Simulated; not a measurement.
# PtSe2, r2SCAN: a self-consistent calculation at fixed positions

Program: an electronic-structure code (development build), plane waves with its own PAW datasets. The cell matches entry 1539198 of the Crystallography Open Database, at 1.017 times its volume per atom.

## Input

Lengths are in Å, energies in eV and positions fractional. Keys for the starting density, mixing and convergence are left out.

```yaml
crystal:
  lattice:
    - [1.876135, 3.24956, 0.0]
    - [-1.876135, 3.24956, 0.0]
    - [0.0, 0.0, 5.100915]
  atoms:
    - { symbol: Pt, position: [0.0, 0.0, 0.0] }
    - { symbol: Se, position: [0.3333, 0.3334, 0.25] }
    - { symbol: Se, position: [0.6667, 0.6666, 0.75] }
kpoints:
  mp_grid: { grid: [6, 6, 4], shift: [0.0, 0.0, 0.5] }
magnetization:
  spin_polarized: false
scf:
  occupations: { method: methfessel_paxton, width: 0.2129 }
  lower_state_search: "off"
hamiltonian:
  pseudopotentials: { kind: paw }
  xc: r2scan
basis:
  ecutwfc: 500
```

## Result

- Free energy: -23494.3638 eV per cell, -7831.4546 eV per atom (its zero depends on the PAW datasets)
- Energy extrapolated to zero smearing: -23494.3641 eV per cell
- Valence electrons: 50
- k-points at the start of the run: 42
- Spin: not polarised

Electrons near each atom are the smooth valence density's integral over a sphere (radii in Å: Pt 1.40, Se 1.40). The spheres may overlap, only waves up to 11 Å⁻¹ are summed, and the values aren't ionic charges.

| Atom | Electrons |
|---|---|
| Pt 1 | 17.16 |
| Se 2 | 15.08 |
| Se 3 | 15.08 |

Long-wave Fourier components of the smooth valence density, as its integral over the cell times exp(-iG·r), in electrons:

| h k l | d, Å | Re | Im |
|---|---|---|---|
| 0 0 1 | 5.101 | 14.8 | 0.00 |
| 0 1 0 | 3.250 | 0.21 | 0.00 |
| 1 0 0 | 3.250 | 0.23 | 0.00 |
| 1 1 0 | 3.250 | 0.23 | 0.00 |
| 0 1 1 | 2.741 | -7.78 | 0.00 |
| 0 1 -1 | 2.741 | 27.6 | 0.00 |
| 1 0 1 | 2.741 | -7.79 | 0.00 |
| 1 0 -1 | 2.741 | 27.6 | 0.00 |
| 1 1 1 | 2.741 | 27.6 | 0.00 |
| 1 1 -1 | 2.741 | -7.79 | 0.00 |
| 0 0 2 | 2.550 | -10.2 | 0.00 |
| 0 1 2 | 2.006 | 14.2 | 0.00 |
| 0 1 -2 | 2.006 | 14.1 | 0.00 |
| 1 0 2 | 2.006 | 14.2 | 0.00 |

This state isn't known to be the ground state.
